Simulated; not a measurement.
# O2Sc, PBE: a self-consistent calculation at fixed positions

Program: an electronic-structure code (development build), plane waves with its own PAW datasets. The system is an isolated atom, molecule or cluster in a periodic box.

## Input

Lengths are in Å, energies in eV and positions fractional. Keys for the starting density, mixing and convergence are left out.

```yaml
crystal:
  lattice:
    - [10.54452, 0.0, 0.0]
    - [0.0, 10.464673, 0.0]
    - [0.0, 0.0, 11.926544]
  atoms:
    - { symbol: O, position: [0.443529603, 0.448685963, 0.607865721] }
    - { symbol: Sc, position: [0.556470397, 0.553086198, 0.512183608] }
    - { symbol: O, position: [0.480211639, 0.446913802, 0.392134279] }
kpoints:
  mp_grid: { grid: [1, 1, 1], shift: [0.0, 0.0, 0.0] }
magnetization:
  spin_polarized: false
scf:
  occupations: { method: fermi_dirac }
  lower_state_search: "off"
hamiltonian:
  pseudopotentials: { kind: paw }
  xc: pbe
total_charge: 1
basis:
  ecutwfc: 420
```

## Result

- Free energy: -3259.5861 eV per cell, -1086.5287 eV per atom (its zero depends on the PAW datasets)
- Energy extrapolated to zero smearing: -3259.4895 eV per cell
- Valence electrons: 22
- k-points at the start of the run: 1
- Spin: not polarised

Electrons near each atom are the smooth valence density's integral over a sphere (radii in Å: O 0.95, Sc 1.40). The spheres may overlap, only waves up to 11 Å⁻¹ are summed, and the values aren't ionic charges.

| Atom | Electrons |
|---|---|
| O 1 | 5.26 |
| Sc 2 | 9.64 |
| O 3 | 5.26 |

Long-wave Fourier components of the smooth valence density, as its integral over the cell times exp(-iG·r), in electrons:

| h k l | d, Å | Re | Im |
|---|---|---|---|
| 0 0 1 | 11.927 | -18.7 | 0.70 |
| 1 0 0 | 10.544 | -20.3 | 0.25 |
| 0 1 0 | 10.465 | -20.2 | -0.99 |
| 1 0 1 | 7.900 | 17.9 | -1.28 |
| 1 0 -1 | 7.900 | 16.7 | -0.41 |
| 0 1 1 | 7.866 | 16.9 | -0.51 |
| 0 1 -1 | 7.866 | 17.4 | 0.79 |
| 1 1 0 | 7.428 | 16.8 | 0.79 |
| 1 -1 0 | 7.428 | 20.5 | -1.22 |
| 1 1 1 | 6.305 | -14.5 | 0.64 |
| 1 1 -1 | 6.305 | -14.0 | 0.46 |
| 1 -1 1 | 6.305 | -18.3 | 1.71 |
| 1 -1 -1 | 6.305 | -16.6 | 0.24 |
| 0 0 2 | 5.963 | 10.9 | -1.28 |

This state isn't known to be the ground state.
